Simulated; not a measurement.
# Tl2O2Br2, PBE: a self-consistent calculation at fixed positions

Program: an electronic-structure code (development build), plane waves with its own PAW datasets. The cell is a known structure type with other elements put in, then strained and with its atoms displaced. It was generated, and needn't be a real material.

## Input

Lengths are in Å, energies in eV and positions fractional. Keys for the starting density, mixing and convergence are left out.

```yaml
crystal:
  lattice:
    - [4.100005, 0.074647, 0.172062]
    - [0.074647, 3.885499, 0.063618]
    - [0.355974, 0.131618, 8.258406]
  atoms:
    - { symbol: Tl, position: [0.002283, 0.47309, 0.1459] }
    - { symbol: Tl, position: [0.53502, 0.980272, 0.851702] }
    - { symbol: O, position: [0.012394, 0.010367, 0.000984] }
    - { symbol: O, position: [0.482764, 0.495888, 0.010721] }
    - { symbol: Br, position: [0.023829, 0.524414, 0.641814] }
    - { symbol: Br, position: [0.512667, 0.982348, 0.335461] }
kpoints:
  mp_grid: { grid: [5, 5, 3], shift: [0.5, 0.0, 0.5] }
magnetization:
  spin_polarized: false
scf:
  occupations: { method: fermi_dirac }
  lower_state_search: "off"
hamiltonian:
  pseudopotentials: { kind: paw }
  xc: pbe
basis:
  ecutwfc: 420
```

## Result

- Free energy: -29586.5558 eV per cell, -4931.0926 eV per atom (its zero depends on the PAW datasets)
- Energy extrapolated to zero smearing: -29586.5383 eV per cell
- Valence electrons: 52
- k-points at the start of the run: 38
- Spin: not polarised

Electrons near each atom are the smooth valence density's integral over a sphere (radii in Å: Tl 1.40, O 0.95, Br 1.40). The spheres may overlap, only waves up to 11 Å⁻¹ are summed, and the values aren't ionic charges.

| Atom | Electrons |
|---|---|
| Tl 1 | 11.15 |
| Tl 2 | 11.06 |
| O 3 | 5.53 |
| O 4 | 5.54 |
| Br 5 | 5.93 |
| Br 6 | 5.95 |

Long-wave Fourier components of the smooth valence density, as its integral over the cell times exp(-iG·r), in electrons:

| h k l | d, Å | Re | Im |
|---|---|---|---|
| 0 0 1 | 8.233 | 18.6 | -0.83 |
| 0 0 2 | 4.117 | 2.46 | -1.27 |
| 1 0 0 | 4.087 | 0.19 | 0.59 |
| 0 1 0 | 3.882 | 0.09 | 0.25 |
| 1 0 1 | 3.790 | -1.05 | -6.10 |
| 0 1 1 | 3.553 | -1.60 | 5.63 |
| 1 0 -1 | 3.544 | 0.64 | 6.45 |
| 0 1 -1 | 3.471 | 2.26 | -8.04 |
| 1 0 2 | 3.030 | -1.25 | -19.2 |
| 0 1 2 | 2.868 | -2.53 | 17.2 |
| 1 1 0 | 2.866 | -9.39 | 0.27 |
| 1 0 -2 | 2.786 | 2.81 | 14.9 |
| 0 1 -2 | 2.783 | 0.84 | -17.6 |
| 1 1 1 | 2.777 | 1.64 | -0.80 |

This state isn't known to be the ground state.
